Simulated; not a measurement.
# Cd2Ti2O6, LDA +U: a self-consistent calculation at fixed positions

Program: an electronic-structure code (development build), plane waves with its own PAW datasets. The cell is strained, with displaced atoms. It was generated, and needn't be a real material.

## Input

Lengths are in Å, energies in eV and positions fractional. Keys for the starting density, mixing and convergence are left out.

```yaml
crystal:
  lattice:
    - [2.350647, -1.934182, -4.410911]
    - [-0.045754, 2.81403, -4.257102]
    - [3.412067, 1.867846, 4.427305]
  atoms:
    - { symbol: Cd, position: [0.315226, 0.349783, 0.026807] }
    - { symbol: Cd, position: [0.607195, 0.691023, 0.951324] }
    - { symbol: Ti, position: [0.190057, 0.139328, 0.461118] }
    - { symbol: Ti, position: [0.818423, 0.837588, 0.541483] }
    - { symbol: O, position: [0.576515, 0.941316, 0.766256] }
    - { symbol: O, position: [0.30743, 0.501941, 0.790287] }
    - { symbol: O, position: [0.958777, 0.253463, 0.797064] }
    - { symbol: O, position: [0.486841, 0.022042, 0.242213] }
    - { symbol: O, position: [0.710187, 0.489431, 0.211843] }
    - { symbol: O, position: [0.01306, 0.701999, 0.222334] }
kpoints:
  mp_grid: { grid: [4, 4, 4], shift: [0.5, 0.0, 0.0] }
magnetization:
  spin_polarized: true
scf:
  occupations: { method: fermi_dirac }
hamiltonian:
  pseudopotentials: { kind: paw }
  xc: lda
  hubbard:
    projectors: all-electron-ortho-atomic
    sites:
      - { species: Ti, l: d, u_eff: 4.39 }
      - { species: O, l: p, u_eff: 0.0 }
    v: [{ species: [Ti, O], l: [d, p], v: 0.29, r_cut: 2.409 }]
total_charge: -1
basis:
  ecutwfc: 420
```

## Result

- Free energy: -24446.3656 eV per cell, -2444.6366 eV per atom (its zero depends on the PAW datasets)
- Energy extrapolated to zero smearing: -24446.3631 eV per cell
- Valence electrons: 101
- k-points at the start of the run: 32
- Spin: collinear
- Total spin moment of the cell: about 1.0 μB

Electrons near each atom are the smooth valence density's integral over a sphere (radii in Å: Cd 1.40, Ti 1.40, O 0.95). The spheres may overlap, only waves up to 11 Å⁻¹ are summed, and the values aren't ionic charges. The spin moments are the program's own, from other spheres that don't overlap.

| Atom | Electrons | Spin moment, μB |
|---|---|---|
| Cd 1 | 19.94 | 0.00 |
| Cd 2 | 20.26 | -0.01 |
| Ti 3 | 10.81 | 0.74 |
| Ti 4 | 11.17 | 0.03 |
| O 5 | 5.77 | -0.01 |
| O 6 | 5.87 | -0.03 |
| O 7 | 5.71 | -0.01 |
| O 8 | 5.80 | -0.01 |
| O 9 | 5.74 | -0.01 |
| O 10 | 5.71 | -0.03 |

Long-wave Fourier components of the smooth valence density, as its integral over the cell times exp(-iG·r), in electrons:

| h k l | d, Å | Re | Im |
|---|---|---|---|
| 0 0 1 | 4.946 | 20.5 | 2.18 |
| 1 0 0 | 4.426 | -14.9 | -1.83 |
| 1 1 -1 | 4.350 | -6.82 | -3.35 |
| 0 1 0 | 4.270 | -7.04 | 3.26 |
| 1 0 -1 | 4.027 | -19.3 | -1.40 |
| 0 1 -1 | 3.837 | -22.7 | -0.59 |
| 1 1 0 | 3.780 | -27.5 | -1.12 |
| 1 1 -2 | 2.918 | -26.4 | -2.02 |
| 1 0 1 | 2.861 | -22.6 | -5.68 |
| 0 1 1 | 2.845 | -23.8 | 0.87 |
| 2 1 -1 | 2.674 | 23.6 | 5.34 |
| 1 -1 0 | 2.656 | 28.0 | 9.76 |
| 1 2 -1 | 2.551 | 24.9 | -0.89 |
| 1 0 -2 | 2.548 | -5.33 | -2.86 |

This state isn't known to be the ground state.
